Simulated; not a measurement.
# O10Na2V4, LDA: a self-consistent calculation at fixed positions

Program: an electronic-structure code (development build), plane waves with its own PAW datasets. The cell matches entry 1521530 of the Crystallography Open Database, at 1.009 times its volume per atom.

## Input

Lengths are in Å, energies in eV and positions fractional. Keys for the starting density, mixing and convergence are left out.

```yaml
crystal:
  lattice:
    - [11.33104125, 0.0, 0.0]
    - [0.0, 3.62551994, 0.0]
    - [0.0, 0.0, 4.69838096]
  symmetry: { detect: false, time_reversal: true }
  atoms:
    - { symbol: O, position: [0.25, 0.25, 0.987] }
    - { symbol: O, position: [0.75, 0.75, 0.013] }
    - { symbol: O, position: [0.9259, 0.25, 0.014] }
    - { symbol: O, position: [0.5741, 0.25, 0.014] }
    - { symbol: O, position: [0.4259, 0.75, 0.986] }
    - { symbol: O, position: [0.0741, 0.75, 0.986] }
    - { symbol: Na, position: [0.75, 0.25, 0.36] }
    - { symbol: Na, position: [0.25, 0.75, 0.64] }
    - { symbol: V, position: [0.0983, 0.25, 0.1111], spin: 2.0 }
    - { symbol: V, position: [0.4017, 0.25, 0.1111], spin: 2.0 }
    - { symbol: V, position: [0.5983, 0.75, 0.8889], spin: 2.0 }
    - { symbol: V, position: [0.9017, 0.75, 0.8889], spin: 2.0 }
    - { symbol: O, position: [0.1116, 0.25, 0.458] }
    - { symbol: O, position: [0.3884, 0.25, 0.458] }
    - { symbol: O, position: [0.6116, 0.75, 0.542] }
    - { symbol: O, position: [0.8884, 0.75, 0.542] }
kpoints:
  mp_grid: { grid: [2, 5, 4], shift: [0.0, 0.0, 0.5] }
magnetization:
  spin_polarized: true
scf:
  occupations: { method: methfessel_paxton, width: 0.0126 }
  lower_state_search: standard
hamiltonian:
  pseudopotentials: { kind: paw }
  xc: lda
basis:
  ecutwfc: 420
```

## Result

- Free energy: -19939.8402 eV per cell, -1246.2400 eV per atom (its zero depends on the PAW datasets)
- Energy extrapolated to zero smearing: -19939.8401 eV per cell
- Valence electrons: 130
- k-points at the start of the run: 20
- Spin: collinear
- Total spin moment of the cell: about -0.4 μB

Electrons near each atom are the smooth valence density's integral over a sphere (radii in Å: O 0.95, Na 1.40, V 1.40). The spheres may overlap, only waves up to 11 Å⁻¹ are summed, and the values aren't ionic charges. The spin moments are the program's own, from other spheres that don't overlap.

| Atom | Electrons | Spin moment, μB |
|---|---|---|
| O 1 | 5.72 | 0.01 |
| O 2 | 5.72 | 0.01 |
| O 3 | 5.71 | 0.00 |
| O 4 | 5.71 | 0.00 |
| O 5 | 5.71 | 0.00 |
| O 6 | 5.71 | 0.00 |
| Na 7 | 8.32 | 0.00 |
| Na 8 | 8.32 | 0.00 |
| V 9 | 14.00 | -0.07 |
| V 10 | 14.00 | -0.07 |
| V 11 | 14.00 | -0.07 |
| V 12 | 14.00 | -0.07 |
| O 13 | 5.65 | 0.01 |
| O 14 | 5.65 | 0.01 |
| O 15 | 5.65 | 0.01 |
| O 16 | 5.65 | 0.01 |

Long-wave Fourier components of the smooth valence density, as its integral over the cell times exp(-iG·r), in electrons:

| h k l | d, Å | Re | Im |
|---|---|---|---|
| 2 0 0 | 5.665 | 4.41 | 0.00 |
| 0 0 1 | 4.698 | 33.3 | 0.00 |
| 1 0 1 | 4.340 | -5.18 | 0.00 |
| 1 0 -1 | 4.340 | 5.18 | 0.00 |
| 2 0 1 | 3.617 | 16.9 | 0.00 |
| 2 0 -1 | 3.617 | 16.9 | 0.00 |
| 1 1 0 | 3.453 | -20.1 | 0.00 |
| 1 -1 0 | 3.453 | 20.1 | 0.00 |
| 3 0 1 | 2.944 | -33.4 | 0.00 |
| 3 0 -1 | 2.944 | 33.4 | 0.00 |
| 0 1 1 | 2.870 | -36.0 | 0.00 |
| 0 1 -1 | 2.870 | 36.0 | 0.00 |
| 4 0 0 | 2.833 | -24.0 | 0.00 |
| 1 1 1 | 2.782 | -12.3 | 0.00 |

This state isn't known to be the ground state.
